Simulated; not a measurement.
# O6B2Sm2, PBE +U: a self-consistent calculation at fixed positions

Program: an electronic-structure code (development build), plane waves with its own PAW datasets. The cell is a known structure type with other elements put in, at an estimated volume. It was generated, and needn't be a real material.

## Input

Lengths are in Å, energies in eV and positions fractional. Keys for the starting density, mixing and convergence are left out.

```yaml
crystal:
  lattice:
    - [6.29271034, 0.0, 0.0]
    - [0.0, 5.03971986, 0.0]
    - [-1.27470056, 0.0, 3.94890366]
  atoms:
    - { symbol: O, position: [0.38, 0.25, 0.319], spin: 0.0 }
    - { symbol: O, position: [0.62, 0.75, 0.681], spin: 0.0 }
    - { symbol: B, position: [0.257, 0.25, 0.002], spin: 0.0 }
    - { symbol: B, position: [0.743, 0.75, 0.998], spin: 0.0 }
    - { symbol: Sm, position: [0.776, 0.25, 0.62], spin: 5.0 }
    - { symbol: Sm, position: [0.224, 0.75, 0.38], spin: -5.0 }
    - { symbol: O, position: [0.174, 0.02, 0.839], spin: 0.0 }
    - { symbol: O, position: [0.826, 0.52, 0.161], spin: 0.0 }
    - { symbol: O, position: [0.826, 0.98, 0.161], spin: 0.0 }
    - { symbol: O, position: [0.174, 0.48, 0.839], spin: 0.0 }
kpoints:
  mp_grid: { grid: [3, 4, 5], shift: [0.5, 0.5, 0.5] }
magnetization:
  spin_polarized: true
scf:
  occupations: { method: fermi_dirac }
hamiltonian:
  pseudopotentials: { kind: paw }
  xc: pbe
  hubbard:
    projectors: all-electron-ortho-atomic
    sites: [{ species: Sm, l: f, u_eff: 6.89 }]
basis:
  ecutwfc: 420
```

## Result

- Free energy: -20217.2581 eV per cell, -2021.7258 eV per atom (its zero depends on the PAW datasets)
- Energy extrapolated to zero smearing: -20217.2581 eV per cell
- Valence electrons: 74
- k-points at the start of the run: 16
- Spin: collinear
- Total spin moment of the cell: about 0.0 μB

Electrons near each atom are the smooth valence density's integral over a sphere (radii in Å: O 0.95, B 1.15, Sm 1.40). The spheres may overlap, only waves up to 11 Å⁻¹ are summed, and the values aren't ionic charges. The spin moments are the program's own, from other spheres that don't overlap.

| Atom | Electrons | Spin moment, μB |
|---|---|---|
| O 1 | 5.92 | 0.00 |
| O 2 | 5.92 | 0.00 |
| B 3 | 5.86 | 0.00 |
| B 4 | 5.86 | 0.00 |
| Sm 5 | 13.41 | 4.92 |
| Sm 6 | 13.41 | -4.92 |
| O 7 | 5.89 | 0.01 |
| O 8 | 5.89 | -0.01 |
| O 9 | 5.89 | -0.01 |
| O 10 | 5.89 | 0.01 |

Long-wave Fourier components of the smooth valence density, as the integral over the cell of the density times exp(-iG·r), in electrons:

| h k l | d, Å | Re | Im |
|---|---|---|---|
| 1 0 0 | 5.988 | 6.25 | 0.00 |
| 0 0 1 | 3.949 | -5.54 | 0.00 |
| 1 0 -1 | 3.892 | 10.7 | 0.00 |
| 1 1 0 | 3.856 | 8.07 | 0.00 |
| 1 -1 0 | 3.856 | -8.07 | 0.00 |
| 0 1 1 | 3.108 | 5.57 | 0.00 |
| 0 1 -1 | 3.108 | -5.57 | 0.00 |
| 1 1 -1 | 3.080 | -22.5 | 0.00 |
| 1 -1 -1 | 3.080 | 22.5 | 0.00 |
| 2 0 0 | 2.994 | -28.6 | 0.00 |
| 1 0 1 | 2.911 | 1.76 | 0.00 |
| 2 0 -1 | 2.843 | -13.2 | 0.00 |
| 2 1 0 | 2.574 | 11.3 | 0.00 |
| 2 -1 0 | 2.574 | -11.3 | 0.00 |

This state isn't known to be the ground state. An open f shell has many self-consistent states, and a run often ends in a higher one.
